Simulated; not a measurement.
# S2TlCo2, a composed functional: a self-consistent calculation at fixed positions

Program: an electronic-structure code (development build), plane waves with its own PAW datasets. The cell is strained, with displaced atoms. It was generated, and needn't be a real material.

## Input

Lengths are in Å, energies in eV and positions fractional. Keys for the starting density, mixing and convergence are left out.

```yaml
crystal:
  lattice:
    - [0.066184, 3.811625, 0.01558]
    - [3.498826, 0.066184, -0.007023]
    - [1.794666, 1.911926, -6.085281]
  atoms:
    - { symbol: S, position: [0.346794, 0.354808, 0.285559] }
    - { symbol: S, position: [0.685388, 0.695288, 0.684799] }
    - { symbol: Tl, position: [0.995581, 0.979188, 0.016829] }
    - { symbol: Co, position: [0.740895, 0.260424, 0.502596] }
    - { symbol: Co, position: [0.25013, 0.744839, 0.50809] }
kpoints:
  mp_grid: { grid: [5, 5, 3], shift: [0.5, 0.5, 0.0] }
magnetization:
  spin_polarized: false
scf:
  occupations: { method: methfessel_paxton, width: 0.0307 }
  lower_state_search: "off"
hamiltonian:
  pseudopotentials: { kind: paw }
  xc:
    exchange: { pbe: { weight: 1.0, kappa: 0.873, mu: 0.1312 } }
    correlation: { pbe: { weight: 1.0, beta: 0.0762 } }
basis:
  ecutwfc: 420
```

## Result

- Free energy: -23235.4435 eV per cell, -4647.0887 eV per atom (its zero depends on the PAW datasets)
- Energy extrapolated to zero smearing: -23235.4434 eV per cell
- Valence electrons: 59
- k-points at the start of the run: 38
- Spin: not polarised

Electrons near each atom are the smooth valence density's integral over a sphere (radii in Å: S 1.32, Tl 1.40, Co 1.39). The spheres may overlap, only waves up to 11 Å⁻¹ are summed, and the values aren't ionic charges.

| Atom | Electrons |
|---|---|
| S 1 | 5.54 |
| S 2 | 5.90 |
| Tl 3 | 11.21 |
| Co 4 | 17.49 |
| Co 5 | 17.37 |

Long-wave Fourier components of the smooth valence density, as the integral over the cell of the density times exp(-iG·r), in electrons:

| h k l | d, Å | Re | Im |
|---|---|---|---|
| 0 0 1 | 6.089 | -23.5 | -0.38 |
| 1 0 0 | 3.645 | 4.18 | 0.54 |
| 1 0 1 | 3.627 | 4.88 | -0.61 |
| 0 1 1 | 3.365 | 4.37 | 0.42 |
| 0 1 0 | 3.357 | 3.45 | 1.46 |
| 0 0 2 | 3.045 | 28.0 | -3.99 |
| 1 0 -1 | 2.790 | 10.9 | -0.01 |
| 1 0 2 | 2.766 | 8.67 | -0.73 |
| 0 1 2 | 2.655 | 9.22 | -0.34 |
| 0 1 -1 | 2.644 | 11.0 | 0.43 |
| 1 1 1 | 2.624 | -13.7 | 0.16 |
| 1 -1 0 | 2.531 | -13.5 | -1.38 |
| 1 1 0 | 2.412 | 25.7 | 1.55 |
| 1 1 2 | 2.408 | 27.1 | -1.46 |

This state isn't known to be the ground state. Spin polarisation was switched off, and a magnetic state may lie much lower.
